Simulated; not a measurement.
# I2Ta2, a composed functional: a self-consistent calculation at fixed positions

Program: an electronic-structure code (development build), plane waves with its own PAW datasets. The cell is a crystal's, with a point defect. It was generated, and needn't be a real material.

## Input

Lengths are in Å, energies in eV and positions fractional. Keys for the starting density, mixing and convergence are left out.

```yaml
crystal:
  lattice:
    - [-0.029494, 4.658421, 0.008727]
    - [4.853618, -0.029494, 0.031117]
    - [2.375055, 2.304085, -5.559119]
  atoms:
    - { symbol: I, position: [0.113323, 0.113721, 0.77659] }
    - { symbol: Ta, position: [0.890113, 0.886472, 0.20865] }
    - { symbol: Ta, position: [0.335674, 0.349351, 0.312114] }
    - { symbol: I, position: [0.68114, 0.652577, 0.696721] }
kpoints:
  mp_grid: { grid: [4, 4, 3], shift: [0.0, 0.5, 0.5] }
magnetization:
  spin_polarized: false
scf:
  occupations: { method: methfessel_paxton, width: 0.2388 }
  lower_state_search: "off"
hamiltonian:
  pseudopotentials: { kind: paw }
  xc:
    exchange: { pbe: { weight: 1.0, kappa: 1.159, mu: 0.1691 } }
    correlation: pbesol
basis:
  ecutwfc: 420
```

## Result

- Free energy: -34710.3800 eV per cell, -8677.5950 eV per atom (its zero depends on the PAW datasets)
- Energy extrapolated to zero smearing: -34710.3756 eV per cell
- Valence electrons: 60
- k-points at the start of the run: 24
- Spin: not polarised

Electrons near each atom are the smooth valence density's integral over a sphere (radii in Å: I 1.40, Ta 1.40). The spheres may overlap, only waves up to 11 Å⁻¹ are summed, and the values aren't ionic charges.

| Atom | Electrons |
|---|---|
| I 1 | 15.36 |
| Ta 2 | 11.04 |
| Ta 3 | 10.81 |
| I 4 | 15.14 |

Long-wave Fourier components of the smooth valence density, as its integral over the cell times exp(-iG·r), in electrons:

| h k l | d, Å | Re | Im |
|---|---|---|---|
| 0 0 1 | 5.579 | -3.59 | 7.93 |
| 0 1 0 | 4.472 | 3.94 | 0.79 |
| 0 1 1 | 4.429 | 5.19 | 0.26 |
| 1 0 0 | 4.304 | 6.67 | 1.36 |
| 1 0 1 | 4.293 | 2.60 | 1.16 |
| 1 -1 0 | 3.382 | 36.5 | -1.50 |
| 1 1 1 | 3.340 | 36.1 | -1.55 |
| 0 1 -1 | 2.971 | 7.95 | -1.49 |
| 0 1 2 | 2.933 | 8.82 | 0.77 |
| 1 0 -1 | 2.912 | 8.38 | -2.63 |
| 1 0 2 | 2.901 | 7.77 | -0.28 |
| 1 -1 1 | 2.900 | -0.40 | 7.46 |
| 1 -1 -1 | 2.884 | -4.33 | -6.76 |
| 1 1 0 | 2.881 | -4.98 | -6.42 |

This state isn't known to be the ground state.
